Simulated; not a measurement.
# Hf6Ru2Sn7, PBE: a self-consistent calculation at fixed positions

Program: an electronic-structure code (development build), plane waves with its own PAW datasets. The cell is a known structure type with other elements put in, at an estimated volume. It was generated, and needn't be a real material.

## Input

Lengths are in Å, energies in eV and positions fractional. Keys for the starting density, mixing and convergence are left out.

```yaml
crystal:
  lattice:
    - [0.0, 4.445486, 0.0]
    - [6.943393, -2.222743, 0.0]
    - [0.83648, 0.0, -12.025575]
  atoms:
    - { symbol: Hf, position: [0.63732, 0.27464, 0.99687] }
    - { symbol: Hf, position: [0.36268, 0.72536, 0.00313] }
    - { symbol: Hf, position: [0.46213, 0.92426, 0.70062] }
    - { symbol: Hf, position: [0.53787, 0.07574, 0.29938] }
    - { symbol: Hf, position: [0.19481, 0.38962, 0.70687] }
    - { symbol: Hf, position: [0.80519, 0.61038, 0.29313] }
    - { symbol: Ru, position: [0.83052, 0.66104, 0.61118] }
    - { symbol: Ru, position: [0.16948, 0.33896, 0.38882] }
    - { symbol: Sn, position: [0.81799, 0.63598, 0.82444] }
    - { symbol: Sn, position: [0.18201, 0.36402, 0.17556] }
    - { symbol: Sn, position: [0.01039, 0.02078, 0.88194] }
    - { symbol: Sn, position: [0.98961, 0.97922, 0.11806] }
    - { symbol: Sn, position: [0.65953, 0.31906, 0.51844] }
    - { symbol: Sn, position: [0.34047, 0.68094, 0.48156] }
    - { symbol: Sn, position: [0.0, 0.0, 0.5] }
kpoints:
  mp_grid: { grid: [4, 3, 2], shift: [0.5, 0.5, 0.0] }
magnetization:
  spin_polarized: false
scf:
  occupations: { method: gaussian, width: 0.2916 }
  lower_state_search: "off"
hamiltonian:
  pseudopotentials: { kind: paw }
  xc: pbe
basis:
  ecutwfc: 420
```

## Result

- Free energy: -148255.0753 eV per cell, -9883.6717 eV per atom (its zero depends on the PAW datasets)
- Energy extrapolated to zero smearing: -148254.8558 eV per cell
- Valence electrons: 286
- k-points at the start of the run: 12
- Spin: not polarised

Electrons near each atom are the smooth valence density's integral over a sphere (radii in Å: Hf 1.40, Ru 1.40, Sn 1.40). The spheres may overlap, only waves up to 11 Å⁻¹ are summed, and the values aren't ionic charges.

| Atom | Electrons |
|---|---|
| Hf 1 | 23.65 |
| Hf 2 | 23.65 |
| Hf 3 | 23.66 |
| Hf 4 | 23.66 |
| Hf 5 | 23.64 |
| Hf 6 | 23.64 |
| Ru 7 | 15.30 |
| Ru 8 | 15.30 |
| Sn 9 | 12.42 |
| Sn 10 | 12.42 |
| Sn 11 | 12.35 |
| Sn 12 | 12.35 |
| Sn 13 | 12.40 |
| Sn 14 | 12.40 |
| Sn 15 | 12.35 |

Long-wave Fourier components of the smooth valence density, as its integral over the cell times exp(-iG·r), in electrons:

| h k l | d, Å | Re | Im |
|---|---|---|---|
| 0 0 1 | 12.026 | -10.4 | 0.00 |
| 0 1 0 | 6.927 | -6.79 | 0.00 |
| 0 1 1 | 6.191 | -8.03 | 0.00 |
| 0 0 2 | 6.013 | -3.03 | 0.00 |
| 0 1 -1 | 5.830 | 27.0 | 0.00 |
| 0 1 2 | 4.705 | 6.23 | 0.00 |
| 0 1 -2 | 4.392 | -5.09 | 0.00 |
| 1 0 0 | 4.233 | -12.7 | 0.00 |
| 1 -1 0 | 4.233 | -12.7 | 0.00 |
| 1 0 1 | 4.019 | 6.54 | 0.00 |
| 1 -1 -1 | 4.019 | 6.54 | 0.00 |
| 0 0 3 | 4.008 | 53.4 | 0.00 |
| 1 0 -1 | 3.966 | -21.8 | 0.00 |
| 1 -1 1 | 3.966 | -21.8 | 0.00 |

This state isn't known to be the ground state.
